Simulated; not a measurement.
# Sn4Sr2Cu2, PBE with spin-orbit coupling: a self-consistent calculation at fixed positions

Program: an electronic-structure code (development build), plane waves with its own PAW datasets. The cell matches entry 7221228 of the Crystallography Open Database, at 1.032 times its volume per atom.

## Input

Lengths are in Å, energies in eV and positions fractional. Keys for the starting density, mixing and convergence are left out.

```yaml
crystal:
  lattice:
    - [4.618586, 0.0, 0.0]
    - [2.309293, -9.878923, 0.0]
    - [0.0, 0.0, -4.568055]
  atoms:
    - { symbol: Sn, position: [0.042, 0.916, 0.75] }
    - { symbol: Sn, position: [0.958, 0.084, 0.25] }
    - { symbol: Sr, position: [0.391, 0.218, 0.75] }
    - { symbol: Sr, position: [0.609, 0.782, 0.25] }
    - { symbol: Sn, position: [0.751, 0.498, 0.75] }
    - { symbol: Sn, position: [0.249, 0.502, 0.25] }
    - { symbol: Cu, position: [0.174, 0.652, 0.75] }
    - { symbol: Cu, position: [0.826, 0.348, 0.25] }
kpoints:
  mp_grid: { grid: [4, 2, 4], shift: [0.5, 0.0, 0.0] }
magnetization:
  noncollinear: true
  spin_orbit: true
scf:
  occupations: { method: methfessel_paxton, width: 0.0975 }
hamiltonian:
  pseudopotentials: { kind: paw_fr }
  xc: pbe
basis:
  ecutwfc: 420
```

## Result

- Free energy: -44449.4880 eV per cell, -5556.1860 eV per atom (its zero depends on the PAW datasets)
- Energy extrapolated to zero smearing: -44449.4860 eV per cell
- Valence electrons: 114
- k-points at the start of the run: 12
- Spin: spinor wavefunctions, with every site's spin moment under 0.01 μB

Electrons near each atom are the smooth valence density's integral over a sphere (radii in Å: Sn 1.40, Sr 1.40, Cu 1.40). The spheres may overlap, only waves up to 11 Å⁻¹ are summed, and the values aren't ionic charges.

| Atom | Electrons |
|---|---|
| Sn 1 | 12.36 |
| Sn 2 | 12.36 |
| Sr 3 | 8.01 |
| Sr 4 | 8.01 |
| Sn 5 | 12.29 |
| Sn 6 | 12.29 |
| Cu 7 | 18.49 |
| Cu 8 | 18.49 |

Long-wave Fourier components of the smooth valence density, as its integral over the cell times exp(-iG·r), in electrons:

| h k l | d, Å | Re | Im |
|---|---|---|---|
| 0 1 0 | 9.879 | -21.2 | 0.00 |
| 0 2 0 | 4.939 | 8.85 | 0.00 |
| 1 0 0 | 4.497 | 25.8 | 0.00 |
| 1 1 0 | 4.497 | 25.8 | 0.00 |
| 0 1 1 | 4.146 | -24.6 | 0.00 |
| 0 1 -1 | 4.146 | 24.6 | 0.00 |
| 1 2 0 | 3.781 | -13.0 | 0.00 |
| 1 -1 0 | 3.781 | -13.0 | 0.00 |
| 0 2 1 | 3.354 | 16.7 | 0.00 |
| 0 2 -1 | 3.354 | -16.7 | 0.00 |
| 0 3 0 | 3.293 | 5.78 | 0.00 |
| 1 0 1 | 3.205 | 20.1 | 0.00 |
| 1 0 -1 | 3.205 | -20.1 | 0.00 |
| 1 1 1 | 3.205 | -20.1 | 0.00 |

This state isn't known to be the ground state.
